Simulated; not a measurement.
# La4Cu4S8, LDA: a self-consistent calculation at fixed positions

Program: an electronic-structure code (development build), plane waves with its own PAW datasets. The cell is a known structure type with other elements put in, at an estimated volume. It was generated, and needn't be a real material.

## Input

Lengths are in Å, energies in eV and positions fractional. Keys for the starting density, mixing and convergence are left out.

```yaml
crystal:
  lattice:
    - [13.668571, 0.0, 0.0]
    - [0.0, 4.057427, 0.0]
    - [0.0, 0.0, 6.427075]
  atoms:
    - { symbol: La, position: [0.13475, 0.25, 0.4937] }
    - { symbol: La, position: [0.36525, 0.75, 0.9937] }
    - { symbol: La, position: [0.63475, 0.25, 0.0063] }
    - { symbol: La, position: [0.86525, 0.75, 0.5063] }
    - { symbol: Cu, position: [0.4466, 0.25, 0.3901] }
    - { symbol: Cu, position: [0.0534, 0.75, 0.8901] }
    - { symbol: Cu, position: [0.9466, 0.25, 0.1099] }
    - { symbol: Cu, position: [0.5534, 0.75, 0.6099] }
    - { symbol: S, position: [0.2921, 0.25, 0.2287] }
    - { symbol: S, position: [0.2079, 0.75, 0.7287] }
    - { symbol: S, position: [0.7921, 0.25, 0.2713] }
    - { symbol: S, position: [0.7079, 0.75, 0.7713] }
    - { symbol: S, position: [0.4617, 0.25, 0.7607] }
    - { symbol: S, position: [0.0383, 0.75, 0.2607] }
    - { symbol: S, position: [0.9617, 0.25, 0.7393] }
    - { symbol: S, position: [0.5383, 0.75, 0.2393] }
kpoints:
  mp_grid: { grid: [2, 5, 3], shift: [0.5, 0.0, 0.0] }
magnetization:
  spin_polarized: false
scf:
  occupations: { method: cold, width: 0.0613 }
  lower_state_search: "off"
hamiltonian:
  pseudopotentials: { kind: paw }
  xc: lda
basis:
  ecutwfc: 420
```

## Result

- Free energy: -57505.3179 eV per cell, -3594.0824 eV per atom (its zero depends on the PAW datasets)
- Energy extrapolated to zero smearing: -57505.3179 eV per cell
- Valence electrons: 168
- k-points at the start of the run: 6
- Spin: not polarised

Electrons near each atom are the smooth valence density's integral over a sphere (radii in Å: La 1.40, Cu 1.40, S 1.32). The spheres may overlap, only waves up to 11 Å⁻¹ are summed, and the values aren't ionic charges.

| Atom | Electrons |
|---|---|
| La 1 | 8.31 |
| La 2 | 8.31 |
| La 3 | 8.31 |
| La 4 | 8.31 |
| Cu 5 | 18.45 |
| Cu 6 | 18.45 |
| Cu 7 | 18.45 |
| Cu 8 | 18.45 |
| S 9 | 5.46 |
| S 10 | 5.46 |
| S 11 | 5.46 |
| S 12 | 5.46 |
| S 13 | 5.42 |
| S 14 | 5.42 |
| S 15 | 5.42 |
| S 16 | 5.42 |

Long-wave Fourier components of the smooth valence density, as the integral over the cell of the density times exp(-iG·r), in electrons:

| h k l | d, Å | Re | Im |
|---|---|---|---|
| 2 0 0 | 6.834 | 52.1 | 0.00 |
| 1 0 1 | 5.816 | 27.7 | 0.00 |
| 1 0 -1 | 5.816 | 27.7 | 0.00 |
| 2 0 1 | 4.682 | 26.4 | 0.00 |
| 2 0 -1 | 4.682 | -26.4 | 0.00 |
| 3 0 1 | 3.717 | 44.6 | 0.00 |
| 3 0 -1 | 3.717 | 44.6 | 0.00 |
| 2 1 0 | 3.489 | 31.3 | 0.00 |
| 2 -1 0 | 3.489 | -31.3 | 0.00 |
| 0 1 1 | 3.431 | -39.9 | 0.00 |
| 0 1 -1 | 3.431 | 39.9 | 0.00 |
| 4 0 0 | 3.417 | 8.49 | 0.00 |
| 1 1 1 | 3.328 | 27.7 | 0.00 |
| 1 1 -1 | 3.328 | 27.7 | 0.00 |

This state isn't known to be the ground state.
